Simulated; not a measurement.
# Ba2BiDyO6, PBE: a self-consistent calculation at fixed positions

Program: an electronic-structure code (development build), plane waves with its own PAW datasets. The cell is strained, with displaced atoms. It was generated, and needn't be a real material.

## Input

Lengths are in Å, energies in eV and positions fractional. Keys for the starting density, mixing and convergence are left out.

```yaml
crystal:
  lattice:
    - [0.043619, 4.316285, 4.285961]
    - [4.389949, 0.009391, 4.320188]
    - [4.353768, 4.314331, 0.045573]
  atoms:
    - { symbol: Ba, position: [0.237087, 0.240006, 0.242309] }
    - { symbol: Ba, position: [0.765889, 0.730359, 0.748009] }
    - { symbol: Bi, position: [0.996951, 0.008929, 0.99675] }
    - { symbol: Dy, position: [0.47502, 0.504027, 0.509269] }
    - { symbol: O, position: [0.740203, 0.251152, 0.246264] }
    - { symbol: O, position: [0.263825, 0.75637, 0.234438] }
    - { symbol: O, position: [0.228996, 0.764881, 0.763164] }
    - { symbol: O, position: [0.764481, 0.237436, 0.740689] }
    - { symbol: O, position: [0.230561, 0.264591, 0.754845] }
    - { symbol: O, position: [0.767686, 0.765704, 0.24201] }
kpoints:
  mp_grid: { grid: [4, 4, 4], shift: [0.0, 0.0, 0.0] }
magnetization:
  spin_polarized: false
scf:
  occupations: { method: fermi_dirac }
  lower_state_search: "off"
hamiltonian:
  pseudopotentials: { kind: paw }
  xc: pbe
basis:
  ecutwfc: 420
```

## Result

- Free energy: -38309.7833 eV per cell, -3830.9783 eV per atom (its zero depends on the PAW datasets)
- Energy extrapolated to zero smearing: -38309.3856 eV per cell
- Valence electrons: 91
- k-points at the start of the run: 36
- Spin: not polarised

Electrons near each atom are the smooth valence density's integral over a sphere (radii in Å: Ba 1.40, Bi 1.40, Dy 1.40, O 0.95). The spheres may overlap, only waves up to 11 Å⁻¹ are summed, and the values aren't ionic charges.

| Atom | Electrons |
|---|---|
| Ba 1 | 7.34 |
| Ba 2 | 7.34 |
| Bi 3 | 13.23 |
| Dy 4 | 18.24 |
| O 5 | 5.64 |
| O 6 | 5.67 |
| O 7 | 5.67 |
| O 8 | 5.65 |
| O 9 | 5.71 |
| O 10 | 5.66 |

Long-wave Fourier components of the smooth valence density, as its integral over the cell times exp(-iG·r), in electrons:

| h k l | d, Å | Re | Im |
|---|---|---|---|
| 1 1 1 | 5.019 | -4.88 | -1.53 |
| 0 1 0 | 5.004 | -4.28 | -0.26 |
| 1 0 0 | 4.951 | -2.00 | -2.25 |
| 0 0 1 | 4.948 | -3.56 | 1.16 |
| 0 1 1 | 4.349 | 25.3 | -2.10 |
| 1 0 1 | 4.311 | 25.2 | 2.70 |
| 1 1 0 | 4.280 | 25.3 | 1.41 |
| 1 2 1 | 3.079 | 18.7 | 3.69 |
| 1 1 2 | 3.064 | 18.6 | -0.10 |
| 1 -1 0 | 3.059 | 18.4 | 2.78 |
| 2 1 1 | 3.041 | 18.2 | 6.11 |
| 0 1 -1 | 3.033 | 18.4 | 1.57 |
| 1 0 -1 | 3.023 | 18.1 | -0.20 |
| 1 2 2 | 2.632 | -5.95 | -0.23 |

This state isn't known to be the ground state.
